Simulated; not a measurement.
# Gd3V3Cd3, PBE +U: a self-consistent calculation at fixed positions

Program: an electronic-structure code (development build), plane waves with its own PAW datasets. The cell is a known structure type with other elements put in, at an estimated volume. It was generated, and needn't be a real material.

## Input

Lengths are in Å, energies in eV and positions fractional. Keys for the starting density, mixing and convergence are left out.

```yaml
crystal:
  lattice:
    - [3.79592537, 6.57473096, 0.0]
    - [-3.79592537, 6.57473096, 0.0]
    - [0.0, 0.0, 3.92289042]
  atoms:
    - { symbol: Gd, position: [0.59347, 0.40653, 0.0], spin: 7.0 }
    - { symbol: Gd, position: [0.40653, 0.0, 0.0], spin: -7.0 }
    - { symbol: Gd, position: [0.0, 0.59347, 0.0], spin: 7.0 }
    - { symbol: V, position: [0.0, 0.0, 0.0], spin: -2.0 }
    - { symbol: V, position: [0.6667, 0.6666, 0.5], spin: 2.0 }
    - { symbol: V, position: [0.3333, 0.3334, 0.5], spin: -2.0 }
    - { symbol: Cd, position: [0.25365, 0.74635, 0.5] }
    - { symbol: Cd, position: [0.74635, 0.0, 0.5] }
    - { symbol: Cd, position: [0.0, 0.25365, 0.5] }
kpoints:
  mp_grid: { grid: [3, 3, 5], shift: [0.0, 0.0, 0.5] }
magnetization:
  spin_polarized: true
scf:
  occupations: { method: fermi_dirac }
hamiltonian:
  pseudopotentials: { kind: paw }
  xc: pbe
  hubbard: { projectors: atomic, sites: [{ species: Gd, l: f, u_eff: 3.35 }] }
basis:
  ecutwfc: 420
```

## Result

- Free energy: -61494.4521 eV per cell, -6832.7169 eV per atom (its zero depends on the PAW datasets)
- Energy extrapolated to zero smearing: -61494.3207 eV per cell
- Valence electrons: 153
- k-points at the start of the run: 15
- Spin: collinear
- Total spin moment of the cell: about 4.1 μB

Electrons near each atom are the smooth valence density's integral over a sphere (radii in Å: Gd 1.40, V 1.40, Cd 1.40). The spheres may overlap, only waves up to 11 Å⁻¹ are summed, and the values aren't ionic charges. The spin moments are the program's own, from other spheres that don't overlap.

| Atom | Electrons | Spin moment, μB |
|---|---|---|
| Gd 1 | 15.78 | 7.08 |
| Gd 2 | 15.78 | -7.18 |
| Gd 3 | 15.78 | 7.09 |
| V 4 | 12.09 | -2.50 |
| V 5 | 12.03 | 2.40 |
| V 6 | 12.03 | -2.45 |
| Cd 7 | 18.94 | -0.02 |
| Cd 8 | 18.94 | -0.02 |
| Cd 9 | 18.94 | -0.02 |

Long-wave Fourier components of the smooth valence density, as its integral over the cell times exp(-iG·r), in electrons:

| h k l | d, Å | Re | Im |
|---|---|---|---|
| 0 1 0 | 6.575 | 6.93 | 0.00 |
| 1 0 0 | 6.575 | 6.94 | -0.01 |
| 1 1 0 | 6.575 | 6.95 | 0.01 |
| 0 0 1 | 3.923 | -18.8 | 0.00 |
| 1 -1 0 | 3.796 | -2.93 | 6.42 |
| 1 2 0 | 3.796 | -2.92 | 6.37 |
| 2 1 0 | 3.796 | -2.92 | -6.40 |
| 0 1 1 | 3.369 | -3.33 | 0.01 |
| 0 1 -1 | 3.369 | -3.33 | 0.01 |
| 1 0 1 | 3.369 | -3.35 | 0.01 |
| 1 0 -1 | 3.369 | -3.35 | 0.01 |
| 1 1 1 | 3.369 | -3.36 | 0.00 |
| 1 1 -1 | 3.369 | -3.36 | 0.00 |
| 0 2 0 | 3.287 | 5.55 | 0.00 |

A later search on this cell and these settings reached a state 2.6 meV per atom lower, so the state above isn't the ground state.
